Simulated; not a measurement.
# Ge, a composed functional: a self-consistent calculation at fixed positions

Program: an electronic-structure code (development build), plane waves with its own PAW datasets. The system is an isolated atom, molecule or cluster in a periodic box.

## Input

Lengths are in Å, energies in eV and positions fractional. Keys for the starting density, mixing and convergence are left out.

```yaml
crystal:
  lattice:
    - [8.909345, 0.0, 0.0]
    - [0.0, 9.12089, 0.0]
    - [0.0, 0.0, 11.830847]
  atoms:
    - { symbol: Ge, position: [0.313308, 0.974167, 0.957634] }
kpoints:
  mp_grid: { grid: [1, 1, 1], shift: [0.0, 0.0, 0.0] }
magnetization:
  spin_polarized: false
scf:
  occupations: { method: gaussian, width: 0.0381 }
  lower_state_search: "off"
hamiltonian:
  pseudopotentials: { kind: paw }
  xc: { exchange: { slater: 0.33, pbe: 0.67 }, correlation: pbe }
basis:
  ecutwfc: 420
```

## Result

- Free energy: -4252.0487 eV per cell, -4252.0487 eV per atom (its zero depends on the PAW datasets)
- Energy extrapolated to zero smearing: -4252.0194 eV per cell
- Valence electrons: 14
- k-points at the start of the run: 1
- Spin: not polarised

Electrons near each atom are the smooth valence density's integral over a sphere (radii in Å: Ge 1.40). The spheres may overlap, only waves up to 11 Å⁻¹ are summed, and the values aren't ionic charges.

| Atom | Electrons |
|---|---|
| Ge 1 | 12.32 |

Long-wave Fourier components of the smooth valence density, as its integral over the cell times exp(-iG·r), in electrons:

| h k l | d, Å | Re | Im |
|---|---|---|---|
| 0 0 1 | 11.831 | 13.1 | 3.56 |
| 0 1 0 | 9.121 | 13.1 | 2.14 |
| 1 0 0 | 8.909 | -5.11 | -12.2 |
| 0 1 1 | 7.223 | 11.7 | 5.33 |
| 0 1 -1 | 7.223 | 12.8 | -1.33 |
| 1 0 1 | 7.117 | -1.68 | -12.7 |
| 1 0 -1 | 7.117 | -7.89 | -10.1 |
| 1 1 0 | 6.373 | -2.93 | -12.2 |
| 1 -1 0 | 6.373 | -6.67 | -10.6 |
| 0 0 2 | 5.915 | 10.6 | 6.26 |
| 1 1 1 | 5.611 | 0.38 | -12.2 |
| 1 1 -1 | 5.611 | -5.87 | -10.7 |
| 1 -1 1 | 5.611 | -3.53 | -11.7 |
| 1 -1 -1 | 5.611 | -8.97 | -8.27 |

This state isn't known to be the ground state.
